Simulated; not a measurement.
# Ta2Y2O8, a composed functional: a self-consistent calculation at fixed positions

Program: an electronic-structure code (development build), plane waves with its own PAW datasets. The cell is a known structure type with other elements put in, at an estimated volume. It was generated, and needn't be a real material.

## Input

Lengths are in Å, energies in eV and positions fractional. Keys for the starting density, mixing and convergence are left out.

```yaml
crystal:
  lattice:
    - [5.335115, 0.0, 0.0]
    - [0.0, 5.48942, 0.0]
    - [-0.577251, 0.0, 5.114046]
  atoms:
    - { symbol: Ta, position: [0.25, 0.3049, 0.0] }
    - { symbol: Ta, position: [0.75, 0.6951, 0.0] }
    - { symbol: "Y", position: [0.25, 0.7662, 0.5] }
    - { symbol: "Y", position: [0.75, 0.2338, 0.5] }
    - { symbol: O, position: [0.4947, 0.4351, 0.2692] }
    - { symbol: O, position: [0.0053, 0.4351, 0.7308] }
    - { symbol: O, position: [0.5053, 0.5649, 0.7308] }
    - { symbol: O, position: [0.9947, 0.5649, 0.2692] }
    - { symbol: O, position: [0.0981, 0.0832, 0.2507] }
    - { symbol: O, position: [0.4019, 0.0832, 0.7493] }
    - { symbol: O, position: [0.9019, 0.9168, 0.7493] }
    - { symbol: O, position: [0.5981, 0.9168, 0.2507] }
kpoints:
  mp_grid: { grid: [4, 4, 4], shift: [0.0, 0.5, 0.0] }
magnetization:
  spin_polarized: false
scf:
  occupations: { method: gaussian, width: 0.0243 }
  lower_state_search: "off"
hamiltonian:
  pseudopotentials: { kind: paw }
  xc: { exchange: { rpbe: 0.7, slater: 0.3 }, correlation: lyp }
basis:
  ecutwfc: 420
```

## Result

- Free energy: -31796.4112 eV per cell, -2649.7009 eV per atom (its zero depends on the PAW datasets)
- Energy extrapolated to zero smearing: -31796.4112 eV per cell
- Valence electrons: 96
- k-points at the start of the run: 20
- Spin: not polarised

Electrons near each atom are the smooth valence density's integral over a sphere (radii in Å: Ta 1.40, Y 1.40, O 0.95). The spheres may overlap, only waves up to 11 Å⁻¹ are summed, and the values aren't ionic charges.

| Atom | Electrons |
|---|---|
| Ta 1 | 11.55 |
| Ta 2 | 11.55 |
| Y 3 | 9.25 |
| Y 4 | 9.25 |
| O 5 | 5.83 |
| O 6 | 5.83 |
| O 7 | 5.83 |
| O 8 | 5.83 |
| O 9 | 5.69 |
| O 10 | 5.69 |
| O 11 | 5.69 |
| O 12 | 5.69 |

Long-wave Fourier components of the smooth valence density, as its integral over the cell times exp(-iG·r), in electrons:

| h k l | d, Å | Re | Im |
|---|---|---|---|
| 0 1 0 | 5.489 | -6.00 | 0.00 |
| 0 0 1 | 5.114 | 0.42 | 0.00 |
| 1 1 0 | 3.813 | -8.20 | 0.00 |
| 1 -1 0 | 3.813 | 8.20 | 0.00 |
| 0 1 1 | 3.742 | -4.43 | 0.00 |
| 0 1 -1 | 3.742 | -4.43 | 0.00 |
| 1 1 -1 | 3.183 | -23.7 | 0.00 |
| 1 -1 -1 | 3.183 | 23.7 | 0.00 |
| 1 1 1 | 2.945 | -22.3 | 0.00 |
| 1 -1 1 | 2.945 | 22.3 | 0.00 |
| 0 2 0 | 2.745 | 1.91 | 0.00 |
| 2 0 0 | 2.651 | 1.88 | 0.00 |
| 0 0 2 | 2.557 | -12.6 | 0.00 |
| 2 0 -1 | 2.469 | 10.2 | 0.00 |

This state isn't known to be the ground state.
